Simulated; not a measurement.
# Si2Be2Y, BLYP: a self-consistent calculation at fixed positions

Program: an electronic-structure code (development build), plane waves with its own PAW datasets. The cell is a known structure type with other elements put in, at an estimated volume. It was generated, and needn't be a real material.

## Input

Lengths are in Å, energies in eV and positions fractional. Keys for the starting density, mixing and convergence are left out.

```yaml
crystal:
  lattice:
    - [4.032841, 0.0, 0.0]
    - [-2.016421, 3.492546, 0.0]
    - [0.0, 0.0, 6.32661]
  atoms:
    - { symbol: Si, position: [0.3333, 0.6667, 0.2599] }
    - { symbol: Si, position: [0.6667, 0.3333, 0.7401] }
    - { symbol: Be, position: [0.3333, 0.6667, 0.6444] }
    - { symbol: Be, position: [0.6667, 0.3333, 0.3556] }
    - { symbol: "Y", position: [0.0, 0.0, 0.0] }
kpoints:
  mp_grid: { grid: [5, 5, 3], shift: [0.0, 0.0, 0.0] }
magnetization:
  spin_polarized: false
scf:
  occupations: { method: gaussian, width: 0.1516 }
  lower_state_search: "off"
hamiltonian:
  pseudopotentials: { kind: paw }
  xc: blyp
basis:
  ecutwfc: 420
```

## Result

- Free energy: -5326.5469 eV per cell, -1065.3094 eV per atom (its zero depends on the PAW datasets)
- Energy extrapolated to zero smearing: -5326.5374 eV per cell
- Valence electrons: 23
- k-points at the start of the run: 24
- Spin: not polarised

Electrons near each atom are the smooth valence density's integral over a sphere (radii in Å: Si 1.40, Be 1.31, Y 1.40). The spheres may overlap, only waves up to 11 Å⁻¹ are summed, and the values aren't ionic charges.

| Atom | Electrons |
|---|---|
| Si 1 | 3.45 |
| Si 2 | 3.45 |
| Be 3 | 1.75 |
| Be 4 | 1.75 |
| Y 5 | 8.98 |

Long-wave Fourier components of the smooth valence density, as its integral over the cell times exp(-iG·r), in electrons:

| h k l | d, Å | Re | Im |
|---|---|---|---|
| 0 0 1 | 6.327 | 6.75 | 0.00 |
| 0 1 0 | 3.493 | 3.73 | 0.00 |
| 1 0 0 | 3.493 | 3.73 | 0.00 |
| 1 -1 0 | 3.493 | 3.72 | 0.00 |
| 0 0 2 | 3.163 | 2.65 | 0.00 |
| 0 1 1 | 3.058 | 7.02 | 0.00 |
| 0 1 -1 | 3.058 | 4.49 | 0.00 |
| 1 0 1 | 3.058 | 4.49 | 0.00 |
| 1 0 -1 | 3.058 | 7.02 | 0.00 |
| 1 -1 1 | 3.058 | 7.02 | 0.00 |
| 1 -1 -1 | 3.058 | 4.49 | 0.00 |
| 0 1 2 | 2.345 | 4.58 | 0.00 |
| 0 1 -2 | 2.345 | 3.99 | 0.00 |
| 1 0 2 | 2.345 | 3.99 | 0.00 |

This state isn't known to be the ground state.
